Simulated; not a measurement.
# PrH, r2SCAN50: a self-consistent calculation at fixed positions

Program: an electronic-structure code (development build), plane waves with its own PAW datasets. The cell is a known structure type with other elements put in, at an estimated volume. It was generated, and needn't be a real material.

## Input

Lengths are in Å, energies in eV and positions fractional. Keys for the starting density, mixing and convergence are left out.

```yaml
crystal:
  lattice:
    - [0.0, 2.64461, 2.64461]
    - [2.64461, 0.0, 2.64461]
    - [2.64461, 2.64461, 0.0]
  atoms:
    - { symbol: Pr, position: [0.0, 0.0, 0.0] }
    - { symbol: H, position: [0.5, 0.5, 0.5] }
kpoints:
  mp_grid: { grid: [4, 4, 4], shift: [0, 0, 0] }
magnetization:
  spin_polarized: false
scf:
  occupations: { method: fermi_dirac, width: 0.0443 }
hamiltonian:
  pseudopotentials: { kind: paw }
  xc: r2scan50
basis:
  ecutwfc: 500
```

## Result

The hybrid ran on the mesh above. Its free energy and density were then corrected to a 6×6×6 mesh, by adding the change that an r2SCAN run showed between the two meshes.

- Free energy: -6961.1388 eV per cell, -3480.5694 eV per atom (its zero depends on the PAW datasets)
- Valence electrons: 14
- Spin: not polarised

Electrons near each atom are the smooth valence density's integral over a sphere (radii in Å: Pr 1.40, H 0.66). The spheres may overlap, only waves up to 11 Å⁻¹ are summed, and the values aren't ionic charges.

| Atom | Electrons |
|---|---|
| Pr 1 | 10.35 |
| H 2 | 0.62 |

Long-wave Fourier components of the smooth valence density, as its integral over the cell times exp(-iG·r), in electrons:

| h k l | d, Å | Re | Im |
|---|---|---|---|
| 0 0 1 | 3.054 | 4.93 | 0.00 |
| 0 1 0 | 3.054 | 4.93 | 0.00 |
| 1 0 0 | 3.054 | 4.93 | 0.00 |
| 1 1 1 | 3.054 | 4.92 | 0.00 |
| 0 1 1 | 2.645 | 5.13 | 0.00 |
| 1 0 1 | 2.645 | 5.13 | 0.00 |
| 1 1 0 | 2.645 | 5.06 | 0.00 |
| 0 1 -1 | 1.870 | 2.38 | 0.00 |
| 1 0 -1 | 1.870 | 2.38 | 0.00 |
| 1 1 2 | 1.870 | 2.26 | 0.00 |
| 1 2 1 | 1.870 | 2.38 | 0.00 |
| 1 -1 0 | 1.870 | 2.25 | 0.00 |
| 2 1 1 | 1.870 | 2.38 | 0.00 |
| 0 1 2 | 1.595 | 0.57 | 0.00 |

A later search on this cell and these settings reached a lower state, so the state above isn't the ground state.
